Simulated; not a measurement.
# Hg4In8S16Se, r2SCAN: a self-consistent calculation at fixed positions

Program: an electronic-structure code (development build), plane waves with its own PAW datasets. The cell is a crystal's, with a point defect. It was generated, and needn't be a real material.

## Input

Lengths are in Å, energies in eV and positions fractional. Keys for the starting density, mixing and convergence are left out.

```yaml
crystal:
  lattice:
    - [-5.686406, 11.327286, 5.558508]
    - [5.609002, -0.051387, 5.583879]
    - [5.575628, 5.617261, -0.018013]
  atoms:
    - { symbol: Hg, position: [0.004451, 0.993703, 0.025664] }
    - { symbol: Hg, position: [0.492366, 0.485369, 0.033206] }
    - { symbol: Hg, position: [0.108738, 0.381864, 0.270216] }
    - { symbol: Hg, position: [0.638869, 0.885382, 0.238857] }
    - { symbol: In, position: [0.312831, 0.942932, 0.599072] }
    - { symbol: In, position: [0.808763, 0.409467, 0.667602] }
    - { symbol: In, position: [0.060485, 0.673824, 0.636408] }
    - { symbol: In, position: [0.539985, 0.134241, 0.668454] }
    - { symbol: In, position: [0.328221, 0.936634, 0.115795] }
    - { symbol: In, position: [0.816486, 0.45887, 0.106147] }
    - { symbol: In, position: [0.308869, 0.440585, 0.631799] }
    - { symbol: In, position: [0.823361, 0.953901, 0.611446] }
    - { symbol: S, position: [0.179486, 0.570542, 0.400394] }
    - { symbol: S, position: [0.708887, 0.10287, 0.341841] }
    - { symbol: S, position: [0.201994, 0.081428, 0.862401] }
    - { symbol: S, position: [0.683467, 0.583845, 0.863058] }
    - { symbol: S, position: [0.20525, 0.576304, 0.83109] }
    - { symbol: S, position: [0.705197, 0.088778, 0.830565] }
    - { symbol: S, position: [0.437236, 0.843798, 0.865919] }
    - { symbol: S, position: [0.928271, 0.328923, 0.891399] }
    - { symbol: S, position: [0.421501, 0.787689, 0.400115] }
    - { symbol: S, position: [0.926382, 0.307589, 0.384608] }
    - { symbol: S, position: [0.437434, 0.282671, 0.861813] }
    - { symbol: S, position: [0.933743, 0.780767, 0.845608] }
    - { symbol: S, position: [0.205569, 0.020682, 0.429644] }
    - { symbol: S, position: [0.67177, 0.540025, 0.405932] }
    - { symbol: S, position: [0.433314, 0.276245, 0.433216] }
    - { symbol: S, position: [0.942744, 0.786508, 0.410572] }
    - { symbol: Se, position: [0.288955, 0.422261, 0.287967] }
kpoints:
  mp_grid: { grid: [2, 3, 3], shift: [0.0, 0.5, 0.0] }
magnetization:
  spin_polarized: false
scf:
  occupations: { method: methfessel_paxton, width: 0.0135 }
  lower_state_search: "off"
hamiltonian:
  pseudopotentials: { kind: paw }
  xc: r2scan
basis:
  ecutwfc: 500
```

## Result

- Free energy: -120186.5422 eV per cell, -4144.3635 eV per atom (its zero depends on the PAW datasets)
- Energy extrapolated to zero smearing: -120186.5423 eV per cell
- Valence electrons: 296
- k-points at the start of the run: 10
- Spin: not polarised

Electrons near each atom are the smooth valence density's integral over a sphere (radii in Å: Hg 1.40, In 1.40, S 1.32, Se 1.40). The spheres may overlap, only waves up to 11 Å⁻¹ are summed, and the values aren't ionic charges.

| Atom | Electrons |
|---|---|
| Hg 1 | 18.48 |
| Hg 2 | 18.52 |
| Hg 3 | 18.64 |
| Hg 4 | 18.52 |
| In 5 | 11.58 |
| In 6 | 11.28 |
| In 7 | 11.36 |
| In 8 | 11.55 |
| In 9 | 11.27 |
| In 10 | 11.31 |
| In 11 | 11.37 |
| In 12 | 11.27 |
| S 13 | 5.53 |
| S 14 | 5.26 |
| S 15 | 5.25 |
| S 16 | 5.23 |
| S 17 | 5.32 |
| S 18 | 5.35 |
| S 19 | 5.50 |
| S 20 | 5.32 |
| S 21 | 5.30 |
| S 22 | 5.36 |
| S 23 | 5.33 |
| S 24 | 5.36 |
| S 25 | 5.46 |
| S 26 | 5.18 |
| S 27 | 5.40 |
| S 28 | 5.29 |
| Se 29 | 15.26 |

Long-wave Fourier components of the smooth valence density, as its integral over the cell times exp(-iG·r), in electrons:

| h k l | d, Å | Re | Im |
|---|---|---|---|
| 1 0 0 | 13.007 | -2.56 | -15.8 |
| 1 0 1 | 6.793 | -13.9 | 12.7 |
| 0 1 0 | 6.763 | -9.94 | -8.68 |
| 0 1 1 | 6.741 | -2.50 | 13.0 |
| 1 -1 0 | 6.523 | 2.29 | 11.2 |
| 2 0 0 | 6.504 | -8.08 | 13.7 |
| 0 0 1 | 6.472 | -3.39 | -12.2 |
| 1 1 1 | 6.444 | 14.8 | -5.92 |
| 2 0 1 | 5.653 | 8.64 | 5.26 |
| 1 -1 -1 | 5.611 | -16.1 | 8.24 |
| 1 1 0 | 5.587 | -7.25 | 16.2 |
| 2 -1 0 | 5.201 | 1.63 | -6.78 |
| 1 0 -1 | 5.137 | 7.19 | 9.57 |
| 2 1 1 | 5.132 | -4.91 | -11.3 |

This state isn't known to be the ground state.
